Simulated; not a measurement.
# Ba2O6NaOs, PBE: a self-consistent calculation at fixed positions

Program: an electronic-structure code (development build), plane waves with its own PAW datasets. The cell is a slab in vacuum. It was generated, and needn't be a real material.

## Input

Lengths are in Å, energies in eV and positions fractional. Keys for the starting density, mixing and convergence are left out.

```yaml
crystal:
  lattice:
    - [6.038402, 0.0, 0.0]
    - [3.067912, -4.976706, 0.0]
    - [0.0, 0.0, 12.412059]
  atoms:
    - { symbol: Ba, position: [0.542681, 0.505702, 0.326514] }
    - { symbol: Ba, position: [0.879916, 0.86841, 0.132755] }
    - { symbol: O, position: [0.065116, 0.483416, 0.319787] }
    - { symbol: O, position: [0.378825, 0.344861, 0.146856] }
    - { symbol: O, position: [0.365404, 0.890659, 0.144222] }
    - { symbol: O, position: [0.069816, 0.01815, 0.314793] }
    - { symbol: O, position: [0.526322, 0.01999, 0.321136] }
    - { symbol: O, position: [0.910576, 0.344952, 0.146059] }
    - { symbol: Na, position: [0.539481, 0.543015, 0.045557] }
    - { symbol: Os, position: [0.210477, 0.184399, 0.23779] }
kpoints:
  mp_grid: { grid: [4, 4, 1], shift: [0.5, 0.0, 0.0] }
magnetization:
  spin_polarized: false
scf:
  occupations: { method: fermi_dirac }
  lower_state_search: "off"
hamiltonian:
  pseudopotentials: { kind: paw }
  xc: pbe
basis:
  ecutwfc: 420
```

## Result

- Free energy: -28177.0408 eV per cell, -2817.7041 eV per atom (its zero depends on the PAW datasets)
- Energy extrapolated to zero smearing: -28176.9460 eV per cell
- Valence electrons: 81
- k-points at the start of the run: 8
- Spin: not polarised

Electrons near each atom are the smooth valence density's integral over a sphere (radii in Å: Ba 1.40, O 0.95, Na 1.40, Os 1.40). The spheres may overlap, only waves up to 11 Å⁻¹ are summed, and the values aren't ionic charges.

| Atom | Electrons |
|---|---|
| Ba 1 | 7.32 |
| Ba 2 | 7.33 |
| O 3 | 5.68 |
| O 4 | 5.62 |
| O 5 | 5.71 |
| O 6 | 5.66 |
| O 7 | 5.61 |
| O 8 | 5.67 |
| Na 9 | 8.49 |
| Os 10 | 16.06 |

Long-wave Fourier components of the smooth valence density, as the integral over the cell of the density times exp(-iG·r), in electrons:

| h k l | d, Å | Re | Im |
|---|---|---|---|
| 0 0 1 | 12.412 | 14.8 | -63.4 |
| 0 0 2 | 6.206 | -27.2 | -11.6 |
| 1 1 0 | 5.185 | -4.37 | -12.3 |
| 1 0 0 | 5.140 | -4.37 | -12.9 |
| 0 1 0 | 4.977 | -0.91 | -12.0 |
| 1 1 1 | 4.784 | -4.83 | 5.65 |
| 1 1 -1 | 4.784 | 14.4 | -11.7 |
| 1 0 1 | 4.749 | -18.6 | 0.56 |
| 1 0 -1 | 4.749 | 8.91 | 1.99 |
| 0 1 1 | 4.619 | -17.7 | -2.50 |
| 0 1 -1 | 4.619 | 8.34 | 4.99 |
| 0 0 3 | 4.137 | 3.82 | 0.48 |
| 1 1 2 | 3.979 | 12.3 | 3.66 |
| 1 1 -2 | 3.979 | 16.6 | 6.49 |

This state isn't known to be the ground state.
